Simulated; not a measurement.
# Ce2O6B2, PBE: a self-consistent calculation at fixed positions

Program: an electronic-structure code (development build), plane waves with its own PAW datasets. The cell is disordered. It was generated, and needn't be a real material.

## Input

Lengths are in Å, energies in eV and positions fractional. Keys for the starting density, mixing and convergence are left out.

```yaml
crystal:
  lattice:
    - [4.658818, 0.036372, 0.739672]
    - [-0.239651, 5.563039, 0.29566]
    - [-0.075281, -0.206914, 5.175116]
  atoms:
    - { symbol: Ce, position: [0.373076, 0.374693, 0.200487] }
    - { symbol: Ce, position: [0.262892, 0.890171, 0.673081] }
    - { symbol: O, position: [0.689293, 0.81661, 0.283748] }
    - { symbol: O, position: [0.75825, 0.579321, 0.827441] }
    - { symbol: B, position: [0.09983, 0.406493, 0.756929] }
    - { symbol: B, position: [0.881255, 0.584945, 0.459703] }
    - { symbol: O, position: [0.774097, 0.116646, 0.560345] }
    - { symbol: O, position: [0.956037, 0.659812, 0.081807] }
    - { symbol: O, position: [0.913593, 0.07819, 0.22723] }
    - { symbol: O, position: [0.564859, 0.36714, 0.662794] }
kpoints:
  mp_grid: { grid: [4, 3, 4], shift: [0.5, 0.5, 0.5] }
magnetization:
  spin_polarized: false
scf:
  occupations: { method: fermi_dirac }
  lower_state_search: "off"
hamiltonian:
  pseudopotentials: { kind: paw }
  xc: pbe
basis:
  ecutwfc: 420
```

## Result

- Free energy: -16851.3840 eV per cell, -1685.1384 eV per atom (its zero depends on the PAW datasets)
- Energy extrapolated to zero smearing: -16851.1432 eV per cell
- Valence electrons: 66
- k-points at the start of the run: 24
- Spin: not polarised

Electrons near each atom are the smooth valence density's integral over a sphere (radii in Å: Ce 1.40, O 0.95, B 1.15). The spheres may overlap, only waves up to 11 Å⁻¹ are summed, and the values aren't ionic charges.

| Atom | Electrons |
|---|---|
| Ce 1 | 9.23 |
| Ce 2 | 9.23 |
| O 3 | 5.48 |
| O 4 | 5.52 |
| B 5 | 2.37 |
| B 6 | 2.42 |
| O 7 | 5.42 |
| O 8 | 5.47 |
| O 9 | 5.40 |
| O 10 | 5.47 |

Long-wave Fourier components of the smooth valence density, as its integral over the cell times exp(-iG·r), in electrons:

| h k l | d, Å | Re | Im |
|---|---|---|---|
| 0 1 0 | 5.573 | -3.68 | 1.13 |
| 0 0 1 | 5.127 | -4.33 | -0.80 |
| 1 0 0 | 4.668 | 1.28 | 8.45 |
| 0 1 1 | 3.807 | -8.26 | 1.52 |
| 0 1 -1 | 3.740 | -7.87 | 6.95 |
| 1 0 1 | 3.726 | 7.17 | -5.50 |
| 1 -1 0 | 3.630 | 6.28 | -5.64 |
| 1 1 0 | 3.529 | 2.10 | 5.43 |
| 1 0 -1 | 3.230 | 2.63 | 1.47 |
| 1 -1 1 | 3.112 | 16.7 | -14.6 |
| 1 1 1 | 3.083 | 2.57 | 6.35 |
| 1 -1 -1 | 2.833 | -7.26 | 5.01 |
| 0 2 0 | 2.787 | 1.57 | 0.50 |
| 1 1 -1 | 2.758 | -15.8 | -4.84 |

This state isn't known to be the ground state.
